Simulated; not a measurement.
# Bi8Ti4, r2SCAN: a self-consistent calculation at fixed positions

Program: an electronic-structure code (development build), plane waves with its own PAW datasets. The cell is a slab in vacuum. It was generated, and needn't be a real material.

## Input

Lengths are in Å, energies in eV and positions fractional. Keys for the starting density, mixing and convergence are left out.

```yaml
crystal:
  lattice:
    - [6.027489, 0.0, 0.0]
    - [1.451577, -9.884173, 0.0]
    - [0.0, 0.0, 20.77790782]
  atoms:
    - { symbol: Bi, position: [0.970519, 0.010077, 0.55229542] }
    - { symbol: Bi, position: [0.859652, 0.296859, 0.58009574] }
    - { symbol: Bi, position: [0.471384, 0.830518, 0.51582318] }
    - { symbol: Bi, position: [0.528808, 0.517225, 0.49142783] }
    - { symbol: Bi, position: [0.899505, 0.219277, 0.40908835] }
    - { symbol: Bi, position: [0.370373, 0.184184, 0.4872779] }
    - { symbol: Bi, position: [0.963601, 0.718112, 0.43417985] }
    - { symbol: Bi, position: [0.060375, 0.632543, 0.58213283] }
    - { symbol: Ti, position: [0.166449, 0.990158, 0.42030073] }
    - { symbol: Ti, position: [0.061357, 0.448548, 0.4705797] }
    - { symbol: Ti, position: [0.743369, 0.984973, 0.40978281] }
    - { symbol: Ti, position: [0.374116, 0.352164, 0.59091165] }
kpoints:
  mp_grid: { grid: [3, 2, 1], shift: [0.0, 0.5, 0.0] }
magnetization:
  spin_polarized: false
scf:
  occupations: { method: gaussian, width: 0.0706 }
  lower_state_search: "off"
hamiltonian:
  pseudopotentials: { kind: paw }
  xc: r2scan
efield:
  axis: 3
  dipole_correction: true
  amplitude: 0.001
basis:
  ecutwfc: 500
```

## Result

- Free energy: -109299.6179 eV per cell, -9108.3015 eV per atom (its zero depends on the PAW datasets)
- Energy extrapolated to zero smearing: -109299.6027 eV per cell
- Valence electrons: 168
- k-points at the start of the run: 3
- Spin: not polarised

Electrons near each atom are the smooth valence density's integral over a sphere (radii in Å: Bi 1.40, Ti 1.40). The spheres may overlap, only waves up to 11 Å⁻¹ are summed, and the values aren't ionic charges.

| Atom | Electrons |
|---|---|
| Bi 1 | 12.82 |
| Bi 2 | 12.92 |
| Bi 3 | 12.80 |
| Bi 4 | 12.86 |
| Bi 5 | 13.04 |
| Bi 6 | 12.96 |
| Bi 7 | 12.90 |
| Bi 8 | 12.78 |
| Ti 9 | 10.87 |
| Ti 10 | 10.68 |
| Ti 11 | 10.76 |
| Ti 12 | 10.62 |

Long-wave Fourier components of the smooth valence density, as the integral over the cell of the density times exp(-iG·r), in electrons:

| h k l | d, Å | Re | Im |
|---|---|---|---|
| 0 0 1 | 20.778 | -152 | -3.07 |
| 0 0 2 | 10.389 | 109 | 5.20 |
| 0 1 0 | 9.884 | 3.91 | -13.9 |
| 0 1 1 | 8.926 | -0.22 | -3.20 |
| 0 1 -1 | 8.926 | -5.33 | 25.5 |
| 0 1 2 | 7.161 | -4.69 | 18.0 |
| 0 1 -2 | 7.161 | 4.22 | -26.5 |
| 0 0 3 | 6.926 | -55.9 | -5.98 |
| 1 0 0 | 5.963 | 28.2 | -1.22 |
| 1 0 1 | 5.732 | -16.6 | -1.96 |
| 1 0 -1 | 5.732 | -28.5 | 7.24 |
| 0 1 3 | 5.672 | 9.26 | -23.9 |
| 0 1 -3 | 5.672 | -0.96 | 16.7 |
| 1 1 0 | 5.470 | 7.63 | 6.60 |

This state isn't known to be the ground state.
